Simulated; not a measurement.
# Tl2Se4Al2, BLYP with spin-orbit coupling: a self-consistent calculation at fixed positions

Program: an electronic-structure code (development build), plane waves with its own PAW datasets. The cell is strained, with displaced atoms. It was generated, and needn't be a real material.

## Input

Lengths are in Å, energies in eV and positions fractional. Keys for the starting density, mixing and convergence are left out.

```yaml
crystal:
  lattice:
    - [-0.055407, 0.026162, 6.259591]
    - [3.957481, -3.918405, 3.077366]
    - [4.06125, 3.966766, -3.148593]
  atoms:
    - { symbol: Tl, position: [0.251501, 0.991106, 0.005266] }
    - { symbol: Tl, position: [0.740787, 0.010096, 0.984812] }
    - { symbol: Se, position: [0.68077, 0.491747, 0.826434] }
    - { symbol: Se, position: [0.158506, 0.163782, 0.496344] }
    - { symbol: Se, position: [0.341691, 0.501578, 0.175893] }
    - { symbol: Se, position: [0.82183, 0.836207, 0.487479] }
    - { symbol: Al, position: [0.750449, 0.493489, 0.477898] }
    - { symbol: Al, position: [0.26239, 0.483649, 0.499317] }
kpoints:
  mp_grid: { grid: [4, 3, 3], shift: [0.5, 0.0, 0.5] }
magnetization:
  noncollinear: true
  spin_orbit: true
scf:
  occupations: { method: fermi_dirac, width: 0.0386 }
hamiltonian:
  pseudopotentials: { kind: paw_fr }
  xc: blyp
basis:
  ecutwfc: 420
```

## Result

- Free energy: -46025.0564 eV per cell, -5753.1320 eV per atom (its zero depends on the PAW datasets)
- Energy extrapolated to zero smearing: -46025.0564 eV per cell
- Valence electrons: 96
- k-points at the start of the run: 18
- Spin: spinor wavefunctions, with every site's spin moment under 0.01 μB

Electrons near each atom are the smooth valence density's integral over a sphere (radii in Å: Tl 1.40, Se 1.40, Al 1.40). The spheres may overlap, only waves up to 11 Å⁻¹ are summed, and the values aren't ionic charges.

| Atom | Electrons |
|---|---|
| Tl 1 | 11.21 |
| Tl 2 | 11.21 |
| Se 3 | 15.10 |
| Se 4 | 15.15 |
| Se 5 | 15.17 |
| Se 6 | 15.08 |
| Al 7 | 2.31 |
| Al 8 | 2.16 |

Long-wave Fourier components of the smooth valence density, as its integral over the cell times exp(-iG·r), in electrons:

| h k l | d, Å | Re | Im |
|---|---|---|---|
| 0 0 1 | 5.666 | 2.06 | -1.12 |
| 0 1 0 | 5.597 | 3.73 | -0.91 |
| 1 0 -1 | 4.977 | 1.69 | -1.14 |
| 1 0 0 | 4.929 | -0.60 | 1.79 |
| 1 1 0 | 4.891 | 1.03 | -1.53 |
| 1 1 -1 | 4.888 | 0.24 | 0.73 |
| 0 1 1 | 4.009 | -3.47 | -0.01 |
| 0 1 -1 | 3.955 | -6.29 | -0.27 |
| 1 0 -2 | 3.133 | 35.9 | -1.80 |
| 2 1 -1 | 3.129 | 29.4 | -1.00 |
| 1 -1 -1 | 3.120 | -36.0 | 0.88 |
| 1 1 1 | 3.100 | 33.2 | 0.02 |
| 1 1 -2 | 3.098 | -30.2 | 1.06 |
| 1 0 1 | 3.097 | -33.9 | 0.50 |

This state isn't known to be the ground state.
